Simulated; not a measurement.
# WCl6, PBE with spin-orbit coupling: a self-consistent calculation at fixed positions

Program: an electronic-structure code (development build), plane waves with its own PAW datasets. The cell is strained, with displaced atoms. It was generated, and needn't be a real material.

## Input

Lengths are in Å, energies in eV and positions fractional. Keys for the starting density, mixing and convergence are left out.

```yaml
crystal:
  lattice:
    - [3.029688, 5.359685, -0.115537]
    - [-2.998828, 5.341868, -0.047423]
    - [-3.071321, 1.688755, 5.485226]
  atoms:
    - { symbol: W, position: [0.987564, 0.017846, 0.993794], spin: 1, spin_axis: [-0.47183, 0.25943, 0.84266] }
    - { symbol: Cl, position: [0.382411, 0.825599, 0.245466] }
    - { symbol: Cl, position: [0.787828, 0.135181, 0.24179] }
    - { symbol: Cl, position: [0.072471, 0.54173, 0.230041] }
    - { symbol: Cl, position: [0.628622, 0.148109, 0.768412] }
    - { symbol: Cl, position: [0.21868, 0.854416, 0.760521] }
    - { symbol: Cl, position: [0.911273, 0.460604, 0.752676] }
kpoints:
  mp_grid: { grid: [4, 4, 4], shift: [0.0, 0.5, 0.5] }
magnetization:
  noncollinear: true
  spin_orbit: true
scf:
  occupations: { method: fermi_dirac }
hamiltonian:
  pseudopotentials: { kind: paw_fr }
  xc: pbe
basis:
  ecutwfc: 420
```

## Result

- Free energy: -16891.9772 eV per cell, -2413.1396 eV per atom (its zero depends on the PAW datasets)
- Energy extrapolated to zero smearing: -16891.9769 eV per cell
- Valence electrons: 56
- k-points at the start of the run: 64
- Spin: spinor wavefunctions, with every site's spin moment under 0.01 μB

Electrons near each atom are the smooth valence density's integral over a sphere (radii in Å: W 1.40, Cl 1.28). The spheres may overlap, only waves up to 11 Å⁻¹ are summed, and the values aren't ionic charges.

| Atom | Electrons |
|---|---|
| W 1 | 12.87 |
| Cl 2 | 6.27 |
| Cl 3 | 6.29 |
| Cl 4 | 6.24 |
| Cl 5 | 6.34 |
| Cl 6 | 6.25 |
| Cl 7 | 6.29 |

Long-wave Fourier components of the smooth valence density, as its integral over the cell times exp(-iG·r), in electrons:

| h k l | d, Å | Re | Im |
|---|---|---|---|
| 0 0 1 | 5.475 | 13.4 | 0.37 |
| 1 1 0 | 5.133 | 14.9 | -0.49 |
| 0 1 1 | 4.998 | 14.1 | -0.42 |
| 1 0 0 | 4.962 | 14.6 | 1.41 |
| 1 0 -1 | 4.503 | 12.3 | 0.60 |
| 1 1 1 | 4.420 | 11.7 | 0.77 |
| 0 1 0 | 4.408 | 11.7 | -0.32 |
| 1 1 -1 | 3.307 | 6.56 | 0.05 |
| 0 1 2 | 3.239 | 6.62 | 0.36 |
| 1 0 1 | 3.184 | 6.14 | 0.84 |
| 2 1 0 | 3.076 | -2.58 | 0.11 |
| 1 2 1 | 3.062 | -2.82 | -1.60 |
| 1 -1 -1 | 3.014 | -2.96 | 1.52 |
| 1 0 -2 | 2.832 | 4.55 | 0.59 |

This state isn't known to be the ground state.
